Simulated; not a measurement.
# Be4AsP3, a composed functional: a self-consistent calculation at fixed positions

Program: an electronic-structure code (development build), plane waves with its own PAW datasets. The cell is a crystal's, with a point defect. It was generated, and needn't be a real material.

## Input

Lengths are in Å, energies in eV and positions fractional. Keys for the starting density, mixing and convergence are left out.

```yaml
crystal:
  lattice:
    - [-4.76698, 0.039272, -0.016317]
    - [0.016317, -0.056205, 4.957983]
    - [2.352376, 4.923662, 2.430945]
  atoms:
    - { symbol: Be, position: [0.943484, 0.969301, 0.993262] }
    - { symbol: Be, position: [0.514269, 0.522473, 0.047644] }
    - { symbol: Be, position: [0.78661, 0.741638, 0.501371] }
    - { symbol: Be, position: [0.184976, 0.211448, 0.453922] }
    - { symbol: As, position: [0.716609, 0.264654, 0.498402] }
    - { symbol: P, position: [0.250836, 0.708098, 0.510707] }
    - { symbol: P, position: [0.038791, 0.420081, 0.046139] }
    - { symbol: P, position: [0.484941, 0.984238, 0.924031] }
kpoints:
  mp_grid: { grid: [4, 4, 4], shift: [0.0, 0.5, 0.5] }
magnetization:
  spin_polarized: false
scf:
  occupations: { method: gaussian, width: 0.0103 }
  lower_state_search: "off"
hamiltonian:
  pseudopotentials: { kind: paw }
  xc: { exchange: b88, correlation: vwn5 }
basis:
  ecutwfc: 420
```

## Result

- Free energy: -7609.2520 eV per cell, -951.1565 eV per atom (its zero depends on the PAW datasets)
- Energy extrapolated to zero smearing: -7609.2518 eV per cell
- Valence electrons: 38
- k-points at the start of the run: 32
- Spin: not polarised

Electrons near each atom are the smooth valence density's integral over a sphere (radii in Å: Be 1.31, As 1.40, P 1.39). The spheres may overlap, only waves up to 11 Å⁻¹ are summed, and the values aren't ionic charges.

| Atom | Electrons |
|---|---|
| Be 1 | 1.85 |
| Be 2 | 1.97 |
| Be 3 | 1.64 |
| Be 4 | 2.11 |
| As 5 | 14.19 |
| P 6 | 4.42 |
| P 7 | 4.54 |
| P 8 | 4.57 |

Long-wave Fourier components of the smooth valence density, as its integral over the cell times exp(-iG·r), in electrons:

| h k l | d, Å | Re | Im |
|---|---|---|---|
| 0 0 1 | 4.970 | -9.74 | 0.03 |
| 0 1 0 | 4.476 | -1.40 | -10.0 |
| 0 1 1 | 4.396 | 0.71 | 10.8 |
| 1 0 0 | 4.325 | -2.00 | 8.21 |
| 1 0 -1 | 4.271 | 2.01 | -7.31 |
| 1 -1 -1 | 3.447 | 8.61 | 5.64 |
| 1 1 0 | 3.425 | 8.60 | 0.68 |
| 1 -1 0 | 2.869 | -12.0 | -1.17 |
| 1 1 -1 | 2.825 | -12.3 | -1.59 |
| 1 1 1 | 2.815 | -12.6 | -2.15 |
| 1 -1 -2 | 2.797 | -11.7 | -0.83 |
| 0 1 -1 | 2.784 | 1.94 | 6.46 |
| 1 0 1 | 2.741 | 1.69 | -9.04 |
| 0 1 2 | 2.726 | -1.13 | -5.96 |

This state isn't known to be the ground state.
